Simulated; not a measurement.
# SrCoRh3, r2SCAN with spin-orbit coupling: a self-consistent calculation at fixed positions

Program: an electronic-structure code (development build), plane waves with its own PAW datasets. The cell is a known structure type with other elements put in, then strained and with its atoms displaced. It was generated, and needn't be a real material.

## Input

Lengths are in Å, energies in eV and positions fractional. Keys for the starting density, mixing and convergence are left out.

```yaml
crystal:
  lattice:
    - [4.175505, 0.014828, -0.005688]
    - [0.014828, 4.397099, -0.159171]
    - [-0.005688, -0.159171, 4.154499]
  atoms:
    - { symbol: Sr, position: [0.991265, 0.990487, 0.002332] }
    - { symbol: Co, position: [0.505811, 0.485233, 0.490433] }
    - { symbol: Rh, position: [0.49985, 0.505024, 0.986061] }
    - { symbol: Rh, position: [0.997006, 0.491581, 0.486716] }
    - { symbol: Rh, position: [0.489027, 0.977738, 0.49661] }
kpoints:
  mp_grid: { grid: [4, 4, 4], shift: [0.0, 0.0, 0.0] }
magnetization:
  noncollinear: true
  spin_orbit: true
scf:
  occupations: { method: fermi_dirac }
hamiltonian:
  pseudopotentials: { kind: paw_fr }
  xc: r2scan
basis:
  ecutwfc: 500
```

## Result

- Free energy: -27901.6788 eV per cell, -5580.3358 eV per atom (its zero depends on the PAW datasets)
- Energy extrapolated to zero smearing: -27901.5480 eV per cell
- Valence electrons: 78
- k-points at the start of the run: 36
- Spin: spinor wavefunctions, with every site's spin moment under 0.01 μB

Electrons near each atom are the smooth valence density's integral over a sphere (radii in Å: Sr 1.40, Co 1.39, Rh 1.40). The spheres may overlap, only waves up to 11 Å⁻¹ are summed, and the values aren't ionic charges.

| Atom | Electrons |
|---|---|
| Sr 1 | 8.31 |
| Co 2 | 19.13 |
| Rh 3 | 16.84 |
| Rh 4 | 16.81 |
| Rh 5 | 16.62 |

Long-wave Fourier components of the smooth valence density, as its integral over the cell times exp(-iG·r), in electrons:

| h k l | d, Å | Re | Im |
|---|---|---|---|
| 0 1 0 | 4.388 | -21.5 | 0.66 |
| 1 0 0 | 4.175 | -21.2 | 0.20 |
| 0 0 1 | 4.146 | -21.2 | -1.19 |
| 0 1 -1 | 3.132 | 6.73 | 0.45 |
| 1 1 0 | 3.035 | 6.68 | -2.12 |
| 1 -1 0 | 3.015 | 6.37 | -0.17 |
| 1 0 -1 | 2.946 | 6.42 | 1.21 |
| 1 0 1 | 2.939 | 6.47 | -0.59 |
| 0 1 1 | 2.908 | 6.22 | 1.24 |
| 1 1 -1 | 2.514 | 19.2 | 1.03 |
| 1 -1 1 | 2.498 | 19.2 | 1.80 |
| 1 1 1 | 2.389 | 17.7 | 2.83 |
| 1 -1 -1 | 2.383 | 18.0 | -0.16 |
| 0 2 0 | 2.194 | 35.5 | 4.70 |

A later search on this cell and these settings reached a state 122 meV per atom lower, so the state above isn't the ground state.
